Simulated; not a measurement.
# NiO3Ca2, a composed functional: a self-consistent calculation at fixed positions

Program: an electronic-structure code (development build), plane waves with its own PAW datasets. The cell is a known structure type with other elements put in, then strained and with its atoms displaced. It was generated, and needn't be a real material.

## Input

Lengths are in Å, energies in eV and positions fractional. Keys for the starting density, mixing and convergence are left out.

```yaml
crystal:
  lattice:
    - [2.393849, 2.259155, -0.014626]
    - [2.3685, -2.232273, -0.010137]
    - [1.567633, 0.019109, -10.714748]
  atoms:
    - { symbol: Ni, position: [0.776148, 0.749588, 0.493152], spin: 2.0 }
    - { symbol: O, position: [0.191312, 0.135878, 0.499396] }
    - { symbol: O, position: [0.89762, 0.816956, 0.312088] }
    - { symbol: Ca, position: [0.304144, 0.306011, 0.280907] }
    - { symbol: Ca, position: [0.245643, 0.152283, 0.720408] }
    - { symbol: O, position: [0.720466, 0.721102, 0.675883] }
kpoints:
  mp_grid: { grid: [6, 6, 2], shift: [0, 0, 0] }
magnetization:
  spin_polarized: true
scf:
  occupations: { method: fermi_dirac, width: 0.0202 }
hamiltonian:
  pseudopotentials: { kind: paw }
  xc:
    exchange: pbe
    correlation: pbe
    exx: { coeff: 0.352, omega: 0.266 }
basis:
  ecutwfc: 420
```

## Result

- Free energy: -11179.0778 eV per cell, -1863.1796 eV per atom (its zero depends on the PAW datasets)
- Energy extrapolated to zero smearing: -11179.0771 eV per cell
- Valence electrons: 56
- k-points at the start of the run: 40
- Spin: collinear
- Total spin moment of the cell: about 2.0 μB

Electrons near each atom are the smooth valence density's integral over a sphere (radii in Å: Ni 1.38, O 0.95, Ca 1.40). The spheres may overlap, only waves up to 11 Å⁻¹ are summed, and the values aren't ionic charges. The spin moments are the program's own, from other spheres that don't overlap.

| Atom | Electrons | Spin moment, μB |
|---|---|---|
| Ni 1 | 17.63 | 1.66 |
| O 2 | 5.69 | 0.12 |
| O 3 | 5.78 | 0.01 |
| Ca 4 | 8.80 | 0.00 |
| Ca 5 | 8.65 | 0.00 |
| O 6 | 5.74 | 0.00 |

Long-wave Fourier components of the smooth valence density, as its integral over the cell times exp(-iG·r), in electrons:

| h k l | d, Å | Re | Im |
|---|---|---|---|
| 0 0 1 | 10.706 | -32.1 | -0.96 |
| 0 0 2 | 5.353 | -0.64 | 0.96 |
| 0 0 3 | 3.569 | -2.57 | -0.90 |
| 1 0 0 | 3.268 | 5.20 | 5.27 |
| 0 1 0 | 3.232 | 5.63 | 8.97 |
| 1 0 1 | 3.222 | -5.39 | -12.6 |
| 0 1 1 | 3.185 | -4.00 | -9.23 |
| 1 0 -1 | 3.037 | -3.91 | -7.57 |
| 0 1 -1 | 3.011 | -3.33 | -14.2 |
| 1 0 2 | 2.930 | 3.81 | 16.8 |
| 0 1 2 | 2.900 | 0.79 | 13.2 |
| 0 0 4 | 2.677 | 23.3 | 1.96 |
| 1 0 -2 | 2.667 | 2.63 | 11.0 |
| 0 1 -2 | 2.651 | 1.00 | 12.4 |

This state isn't known to be the ground state.
